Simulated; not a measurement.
# O6Ca2Pt2, a composed functional: a self-consistent calculation at fixed positions

Program: an electronic-structure code (development build), plane waves with its own PAW datasets. The cell is strained, with displaced atoms. It was generated, and needn't be a real material.

## Input

Lengths are in Å, energies in eV and positions fractional. Keys for the starting density, mixing and convergence are left out.

```yaml
crystal:
  lattice:
    - [3.185915, 0.006761, 0.119369]
    - [1.582228, -5.071537, -0.035799]
    - [-0.280761, -0.141528, -7.05966]
  atoms:
    - { symbol: O, position: [0.922882, 0.170899, 0.748113] }
    - { symbol: O, position: [0.07728, 0.833175, 0.252435] }
    - { symbol: Ca, position: [0.252709, 0.49984, 0.744553] }
    - { symbol: Ca, position: [0.737381, 0.49992, 0.251734] }
    - { symbol: O, position: [0.628946, 0.747828, 0.959844] }
    - { symbol: O, position: [0.371876, 0.247882, 0.461635] }
    - { symbol: O, position: [0.390458, 0.254583, 0.05016] }
    - { symbol: O, position: [0.625576, 0.750765, 0.543533] }
    - { symbol: Pt, position: [0.018867, 0.994755, 7.3e-05] }
    - { symbol: Pt, position: [0.011435, 0.000866, 0.507361] }
kpoints:
  mp_grid: { grid: [4, 2, 2], shift: [0, 0, 0] }
magnetization:
  spin_polarized: false
scf:
  occupations: { method: fermi_dirac }
hamiltonian:
  pseudopotentials: { kind: paw }
  xc: { preset: r2scan0, exx: 0.134 }
basis:
  ecutwfc: 500
```

## Result

The hybrid ran on the mesh above. Its free energy and density were then corrected to a 6×4×3 mesh, by adding the change that an r2SCAN run showed between the two meshes.

- Free energy: -32124.5645 eV per cell, -3212.4565 eV per atom (its zero depends on the PAW datasets)
- Valence electrons: 92
- k-points at the start of the run: 12
- Spin: not polarised

Electrons near each atom are the smooth valence density's integral over a sphere (radii in Å: O 0.95, Ca 1.40, Pt 1.40). The spheres may overlap, only waves up to 11 Å⁻¹ are summed, and the values aren't ionic charges.

| Atom | Electrons |
|---|---|
| O 1 | 5.84 |
| O 2 | 5.81 |
| Ca 3 | 8.62 |
| Ca 4 | 8.61 |
| O 5 | 5.71 |
| O 6 | 5.73 |
| O 7 | 5.68 |
| O 8 | 5.73 |
| Pt 9 | 17.42 |
| Pt 10 | 17.47 |

Long-wave Fourier components of the smooth valence density, as the integral over the cell of the density times exp(-iG·r), in electrons:

| h k l | d, Å | Re | Im |
|---|---|---|---|
| 0 0 1 | 7.040 | -0.61 | 0.55 |
| 0 1 0 | 5.072 | 19.0 | 0.33 |
| 0 1 1 | 4.193 | 3.58 | 1.14 |
| 0 1 -1 | 4.042 | -3.62 | 0.11 |
| 0 0 2 | 3.520 | 18.1 | -2.18 |
| 1 0 0 | 3.035 | 15.9 | -1.72 |
| 1 1 0 | 3.031 | 17.0 | -1.49 |
| 0 1 2 | 2.946 | 26.8 | -0.13 |
| 1 0 -1 | 2.877 | -3.92 | -0.85 |
| 1 1 -1 | 2.849 | 3.06 | 0.12 |
| 0 1 -2 | 2.841 | 27.0 | 1.08 |
| 1 1 1 | 2.724 | -2.04 | 0.19 |
| 1 0 1 | 2.705 | 2.95 | 1.11 |
| 0 2 0 | 2.536 | 7.45 | 0.67 |

This state isn't known to be the ground state.
